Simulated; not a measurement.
# Bi2N6K2, PBE: a self-consistent calculation at fixed positions

Program: an electronic-structure code (development build), plane waves with its own PAW datasets. The cell is a known structure type with other elements put in, then strained and with its atoms displaced. It was generated, and needn't be a real material.

## Input

Lengths are in Å, energies in eV and positions fractional. Keys for the starting density, mixing and convergence are left out.

```yaml
crystal:
  lattice:
    - [3.09854, 5.168521, 0.0878]
    - [-2.914424, 5.062221, 0.033476]
    - [-0.009366, -3.343216, 5.92726]
  atoms:
    - { symbol: Bi, position: [0.355059, 0.363635, 0.057394] }
    - { symbol: Bi, position: [0.676188, 0.633592, 0.959474] }
    - { symbol: "N", position: [0.511921, 0.960198, 0.771872] }
    - { symbol: "N", position: [0.32673, 0.523544, 0.789476] }
    - { symbol: "N", position: [0.929017, 0.295602, 0.783743] }
    - { symbol: "N", position: [0.454913, 0.068372, 0.222617] }
    - { symbol: "N", position: [0.718846, 0.466399, 0.229536] }
    - { symbol: "N", position: [0.064078, 0.701517, 0.212071] }
    - { symbol: K, position: [0.156594, 0.149072, 0.425196] }
    - { symbol: K, position: [0.85139, 0.854185, 0.547434] }
kpoints:
  mp_grid: { grid: [4, 4, 3], shift: [0.5, 0.0, 0.0] }
magnetization:
  spin_polarized: false
scf:
  occupations: { method: fermi_dirac }
  lower_state_search: "off"
hamiltonian:
  pseudopotentials: { kind: paw }
  xc: pbe
basis:
  ecutwfc: 420
```

## Result

- Free energy: -30155.3483 eV per cell, -3015.5348 eV per atom (its zero depends on the PAW datasets)
- Energy extrapolated to zero smearing: -30155.0439 eV per cell
- Valence electrons: 78
- k-points at the start of the run: 24
- Spin: not polarised

Electrons near each atom are the smooth valence density's integral over a sphere (radii in Å: Bi 1.40, N 1.02, K 1.40). The spheres may overlap, only waves up to 11 Å⁻¹ are summed, and the values aren't ionic charges.

| Atom | Electrons |
|---|---|
| Bi 1 | 12.95 |
| Bi 2 | 12.96 |
| N 3 | 4.43 |
| N 4 | 4.52 |
| N 5 | 4.55 |
| N 6 | 4.52 |
| N 7 | 4.54 |
| N 8 | 4.58 |
| K 9 | 7.96 |
| K 10 | 7.94 |

Long-wave Fourier components of the smooth valence density, as its integral over the cell times exp(-iG·r), in electrons:

| h k l | d, Å | Re | Im |
|---|---|---|---|
| 0 0 1 | 5.966 | 14.6 | -2.51 |
| 1 0 0 | 5.086 | -7.43 | 0.68 |
| 0 1 0 | 4.903 | -9.40 | -1.27 |
| 1 1 -1 | 4.886 | -6.28 | -1.21 |
| 1 0 -1 | 4.484 | -11.4 | 1.33 |
| 1 1 0 | 4.483 | -13.2 | 0.11 |
| 0 1 -1 | 4.439 | -16.5 | -0.59 |
| 1 0 1 | 3.455 | -20.5 | -0.17 |
| 0 1 1 | 3.359 | -21.9 | 0.27 |
| 1 1 -2 | 3.330 | -21.6 | 1.63 |
| 2 1 -1 | 3.010 | 17.5 | -2.81 |
| 1 -1 0 | 3.005 | 16.4 | -3.21 |
| 0 0 2 | 2.983 | 1.29 | 0.22 |
| 1 1 1 | 2.964 | 1.31 | 1.11 |

This state isn't known to be the ground state.
